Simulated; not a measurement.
# S6NiPt2, a composed functional +U: a self-consistent calculation at fixed positions

Program: an electronic-structure code (development build), plane waves with its own PAW datasets. The cell is a known structure type with other elements put in, at an estimated volume. It was generated, and needn't be a real material.

## Input

Lengths are in Å, energies in eV and positions fractional. Keys for the starting density, mixing and convergence are left out.

```yaml
crystal:
  lattice:
    - [0.0, 3.23276127, 0.0]
    - [5.82282273, -1.61638064, 0.0]
    - [-1.55376074, 1.61638064, -8.87838441]
  atoms:
    - { symbol: S, position: [0.01129, 0.78154, 0.75896] }
    - { symbol: S, position: [0.98871, 0.21846, 0.24104] }
    - { symbol: Ni, position: [0.0, 0.0, 0.0] }
    - { symbol: S, position: [0.78096, 0.68914, 0.12722] }
    - { symbol: S, position: [0.21904, 0.31086, 0.87278] }
    - { symbol: Pt, position: [0.31514, 0.92395, 0.29367] }
    - { symbol: Pt, position: [0.68486, 0.07605, 0.70633] }
    - { symbol: S, position: [0.34127, 0.22245, 0.53991] }
    - { symbol: S, position: [0.65873, 0.77755, 0.46009] }
kpoints:
  mp_grid: { grid: [6, 3, 2], shift: [0.0, 0.0, 0.5] }
magnetization:
  spin_polarized: false
scf:
  occupations: { method: fermi_dirac }
  lower_state_search: "off"
hamiltonian:
  pseudopotentials: { kind: paw }
  xc:
    exchange: { pbe: { weight: 1.0, kappa: 1.09, mu: 0.2457 } }
    correlation: { pbe: { weight: 1.0, beta: 0.0756 } }
  hubbard:
    projectors: all-electron-ortho-atomic
    sites: [{ species: Ni, l: d, u_eff: 3.07 }]
basis:
  ecutwfc: 420
```

## Result

- Free energy: -36431.9739 eV per cell, -4047.9971 eV per atom (its zero depends on the PAW datasets)
- Energy extrapolated to zero smearing: -36431.8894 eV per cell
- Valence electrons: 90
- k-points at the start of the run: 18
- Spin: not polarised

Electrons near each atom are the smooth valence density's integral over a sphere (radii in Å: S 1.32, Ni 1.38, Pt 1.40). The spheres may overlap, only waves up to 11 Å⁻¹ are summed, and the values aren't ionic charges.

| Atom | Electrons |
|---|---|
| S 1 | 5.26 |
| S 2 | 5.26 |
| Ni 3 | 17.72 |
| S 4 | 5.25 |
| S 5 | 5.25 |
| Pt 6 | 17.11 |
| Pt 7 | 17.11 |
| S 8 | 5.22 |
| S 9 | 5.22 |

Eigenvalues of the Hubbard occupation matrices (for one spin):

- Ni 3 3d: 0.56 0.94 0.95 0.98 0.98

Long-wave Fourier components of the smooth valence density, as its integral over the cell times exp(-iG·r), in electrons:

| h k l | d, Å | Re | Im |
|---|---|---|---|
| 0 0 1 | 8.878 | 5.89 | 0.00 |
| 0 1 0 | 5.736 | 43.8 | 0.00 |
| 0 1 -1 | 5.248 | -7.27 | 0.00 |
| 0 1 1 | 4.479 | 17.4 | 0.00 |
| 0 0 2 | 4.439 | -9.36 | 0.00 |
| 0 1 -2 | 3.846 | -1.03 | 0.00 |
| 0 1 2 | 3.250 | -7.10 | 0.00 |
| 1 0 0 | 3.090 | 8.53 | 0.00 |
| 1 -1 1 | 3.090 | 8.53 | 0.00 |
| 1 0 1 | 3.041 | 5.66 | 0.00 |
| 1 -1 0 | 3.041 | 5.66 | 0.00 |
| 0 0 3 | 2.959 | 21.0 | 0.00 |
| 0 2 -1 | 2.878 | -0.81 | 0.00 |
| 0 2 0 | 2.868 | 13.2 | 0.00 |

This state isn't known to be the ground state.
